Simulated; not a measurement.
# HBaAg2Se4, revPBE with spin-orbit coupling: a self-consistent calculation at fixed positions

Program: an electronic-structure code (development build), plane waves with its own PAW datasets. The cell is a known structure type with other elements put in, at an estimated volume. It was generated, and needn't be a real material.

## Input

Lengths are in Å, energies in eV and positions fractional. Keys for the starting density, mixing and convergence are left out.

```yaml
crystal:
  lattice:
    - [-3.455979, 3.556358, 4.041115]
    - [3.455979, -3.556358, 4.041115]
    - [3.455979, 3.556358, -4.041115]
  atoms:
    - { symbol: H, position: [0.5, 0.5, 0.0] }
    - { symbol: Ba, position: [0.0, 0.0, 0.0] }
    - { symbol: Ag, position: [0.7092, 0.2092, 0.5] }
    - { symbol: Ag, position: [0.2908, 0.7908, 0.5] }
    - { symbol: Se, position: [0.85125, 0.85325, 0.384] }
    - { symbol: Se, position: [0.46925, 0.46725, 0.616] }
    - { symbol: Se, position: [0.14875, 0.53275, 0.002] }
    - { symbol: Se, position: [0.53075, 0.14675, 0.998] }
kpoints:
  mp_grid: { grid: [4, 4, 4], shift: [0.5, 0.5, 0.5] }
magnetization:
  noncollinear: true
  spin_orbit: true
scf:
  occupations: { method: fermi_dirac }
hamiltonian:
  pseudopotentials: { kind: paw_fr }
  xc: revpbe
basis:
  ecutwfc: 420
```

## Result

- Free energy: -43070.5559 eV per cell, -5383.8195 eV per atom (its zero depends on the PAW datasets)
- Energy extrapolated to zero smearing: -43070.4663 eV per cell
- Valence electrons: 113
- k-points at the start of the run: 64 (the crystal's symmetry wasn't imposed)
- Spin: spinor wavefunctions, with every site's spin moment under 0.01 μB

Electrons near each atom are the smooth valence density's integral over a sphere (radii in Å: H 0.66, Ba 1.40, Ag 1.40, Se 1.40). The spheres may overlap, only waves up to 11 Å⁻¹ are summed, and the values aren't ionic charges.

| Atom | Electrons |
|---|---|
| H 1 | 0.44 |
| Ba 2 | 7.36 |
| Ag 3 | 17.99 |
| Ag 4 | 17.99 |
| Se 5 | 14.89 |
| Se 6 | 14.89 |
| Se 7 | 14.89 |
| Se 8 | 14.89 |

Long-wave Fourier components of the smooth valence density, as its integral over the cell times exp(-iG·r), in electrons:

| h k l | d, Å | Re | Im |
|---|---|---|---|
| 0 1 -1 | 5.340 | -13.2 | 0.00 |
| 1 0 0 | 5.340 | -13.2 | 0.00 |
| 1 0 -1 | 5.253 | 3.72 | 0.00 |
| 0 1 0 | 5.253 | 3.72 | 0.00 |
| 0 0 1 | 4.957 | -17.9 | 0.00 |
| 1 -1 0 | 4.957 | -17.9 | 0.00 |
| 1 1 -1 | 4.041 | -41.9 | 0.00 |
| 1 -1 1 | 3.556 | -2.30 | 0.00 |
| 1 -1 -1 | 3.456 | -3.19 | 0.00 |
| 0 2 -1 | 3.132 | 24.4 | -35.2 |
| 1 1 0 | 3.132 | 24.4 | 35.2 |
| 1 1 -2 | 3.132 | 24.4 | 35.2 |
| 2 0 -1 | 3.132 | 24.4 | -35.2 |
| 0 1 -2 | 2.945 | 14.9 | -22.9 |

This state isn't known to be the ground state.
